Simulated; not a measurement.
# CrTe2Os3, r2SCAN: a self-consistent calculation at fixed positions

Program: an electronic-structure code (development build), plane waves with its own PAW datasets. The cell is a known structure type with other elements put in, then strained and with its atoms displaced. It was generated, and needn't be a real material.

## Input

Lengths are in Å, energies in eV and positions fractional. Keys for the starting density, mixing and convergence are left out.

```yaml
crystal:
  lattice:
    - [6.31636, -0.131222, -0.115822]
    - [-3.271821, 5.54933, -0.02601]
    - [-0.062409, -0.052215, 3.506386]
  atoms:
    - { symbol: Cr, position: [0.003515, 0.017543, 0.996655] }
    - { symbol: Te, position: [0.340421, 0.695025, 0.960703] }
    - { symbol: Te, position: [0.688267, 0.373887, 0.96729] }
    - { symbol: Os, position: [0.496849, 0.998772, 0.526075] }
    - { symbol: Os, position: [0.476945, 0.516323, 0.527566] }
    - { symbol: Os, position: [0.99946, 0.512942, 0.531384] }
kpoints:
  mp_grid: { grid: [4, 4, 5], shift: [0.0, 0.5, 0.0] }
magnetization:
  spin_polarized: false
scf:
  occupations: { method: cold, width: 0.125 }
  lower_state_search: "off"
hamiltonian:
  pseudopotentials: { kind: paw }
  xc: r2scan
basis:
  ecutwfc: 500
```

## Result

- Free energy: -51551.2045 eV per cell, -8591.8674 eV per atom (its zero depends on the PAW datasets)
- Energy extrapolated to zero smearing: -51551.2047 eV per cell
- Valence electrons: 94
- k-points at the start of the run: 40
- Spin: not polarised

Electrons near each atom are the smooth valence density's integral over a sphere (radii in Å: Cr 1.40, Te 1.40, Os 1.40). The spheres may overlap, only waves up to 11 Å⁻¹ are summed, and the values aren't ionic charges.

| Atom | Electrons |
|---|---|
| Cr 1 | 12.49 |
| Te 2 | 15.11 |
| Te 3 | 14.74 |
| Os 4 | 15.14 |
| Os 5 | 15.09 |
| Os 6 | 15.35 |

Long-wave Fourier components of the smooth valence density, as its integral over the cell times exp(-iG·r), in electrons:

| h k l | d, Å | Re | Im |
|---|---|---|---|
| 1 -1 0 | 5.570 | -15.1 | 1.40 |
| 0 1 0 | 5.478 | -15.0 | 4.26 |
| 1 0 0 | 5.370 | -13.1 | -1.33 |
| 0 0 1 | 3.503 | -0.48 | 10.8 |
| 1 -2 0 | 3.220 | 18.7 | 6.81 |
| 2 -1 0 | 3.155 | 20.0 | -2.96 |
| 1 1 0 | 3.104 | 18.1 | -6.25 |
| 1 0 -1 | 2.999 | 9.38 | 5.14 |
| 0 1 -1 | 2.994 | 9.64 | 3.08 |
| 1 -1 -1 | 2.988 | 9.54 | 1.97 |
| 1 -1 1 | 2.943 | 8.82 | -5.45 |
| 0 1 1 | 2.910 | 7.21 | -4.50 |
| 1 0 1 | 2.873 | 9.85 | -0.96 |
| 2 -2 0 | 2.785 | 24.6 | 5.11 |

This state isn't known to be the ground state.
